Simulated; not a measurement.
# F2OCl2Pb4, PBE0: a self-consistent calculation at fixed positions

Program: an electronic-structure code (development build), plane waves with its own PAW datasets. The cell is a crystal's, with a point defect. It was generated, and needn't be a real material.

## Input

Lengths are in Å, energies in eV and positions fractional. Keys for the starting density, mixing and convergence are left out.

```yaml
crystal:
  lattice:
    - [-5.674387, 0.000828, 0.012722]
    - [0.000825, -5.632875, 0.004692]
    - [-0.014281, 2.8113, 6.182767]
  atoms:
    - { symbol: F, position: [0.468216, 0.224979, 0.513085] }
    - { symbol: F, position: [0.466151, 0.728174, 0.51892] }
    - { symbol: O, position: [0.062491, 0.226864, 0.495722] }
    - { symbol: Cl, position: [0.745078, 0.231113, 0.002238] }
    - { symbol: Cl, position: [0.207203, 0.728165, 0.999431] }
    - { symbol: Pb, position: [0.808877, 0.901027, 0.302739] }
    - { symbol: Pb, position: [0.229902, 0.411857, 0.291779] }
    - { symbol: Pb, position: [0.778591, 0.582853, 0.700525] }
    - { symbol: Pb, position: [0.23279, 0.114786, 0.695157] }
kpoints:
  mp_grid: { grid: [2, 2, 2], shift: [0, 0, 0] }
magnetization:
  spin_polarized: false
scf:
  occupations: { method: fermi_dirac }
hamiltonian:
  pseudopotentials: { kind: paw }
  xc: pbe0
basis:
  ecutwfc: 420
```

## Result

The hybrid ran on the mesh above. Its free energy and density were then corrected to a 3×4×3 mesh, by adding the change that a PBE run showed between the two meshes.

- Free energy: -51974.7340 eV per cell, -5774.9704 eV per atom (its zero depends on the PAW datasets)
- Valence electrons: 90
- k-points at the start of the run: 8
- Spin: not polarised

Electrons near each atom are the smooth valence density's integral over a sphere (radii in Å: F 0.96, O 0.95, Cl 1.28, Pb 1.40). The spheres may overlap, only waves up to 11 Å⁻¹ are summed, and the values aren't ionic charges.

| Atom | Electrons |
|---|---|
| F 1 | 6.79 |
| F 2 | 6.75 |
| O 3 | 5.79 |
| Cl 4 | 6.20 |
| Cl 5 | 6.22 |
| Pb 6 | 11.86 |
| Pb 7 | 11.89 |
| Pb 8 | 11.78 |
| Pb 9 | 12.20 |

Long-wave Fourier components of the smooth valence density, as its integral over the cell times exp(-iG·r), in electrons:

| h k l | d, Å | Re | Im |
|---|---|---|---|
| 0 0 1 | 6.185 | -21.1 | 0.89 |
| 1 0 0 | 5.674 | 2.50 | -5.43 |
| 0 1 0 | 5.130 | -0.80 | -6.53 |
| 0 1 -1 | 5.123 | -2.94 | 6.14 |
| 1 0 1 | 4.191 | 5.53 | 1.37 |
| 1 0 -1 | 4.172 | 6.28 | 7.76 |
| 1 1 0 | 3.808 | -11.7 | -0.89 |
| 1 -1 1 | 3.807 | 8.44 | -5.19 |
| 1 -1 0 | 3.802 | 14.4 | 2.53 |
| 1 1 -1 | 3.799 | -13.1 | 9.95 |
| 0 1 1 | 3.330 | 0.10 | 4.15 |
| 0 1 -2 | 3.325 | 3.77 | -4.80 |
| 0 0 2 | 3.092 | -1.95 | -2.78 |
| 1 1 1 | 2.876 | 34.9 | 3.88 |

This state isn't known to be the ground state.
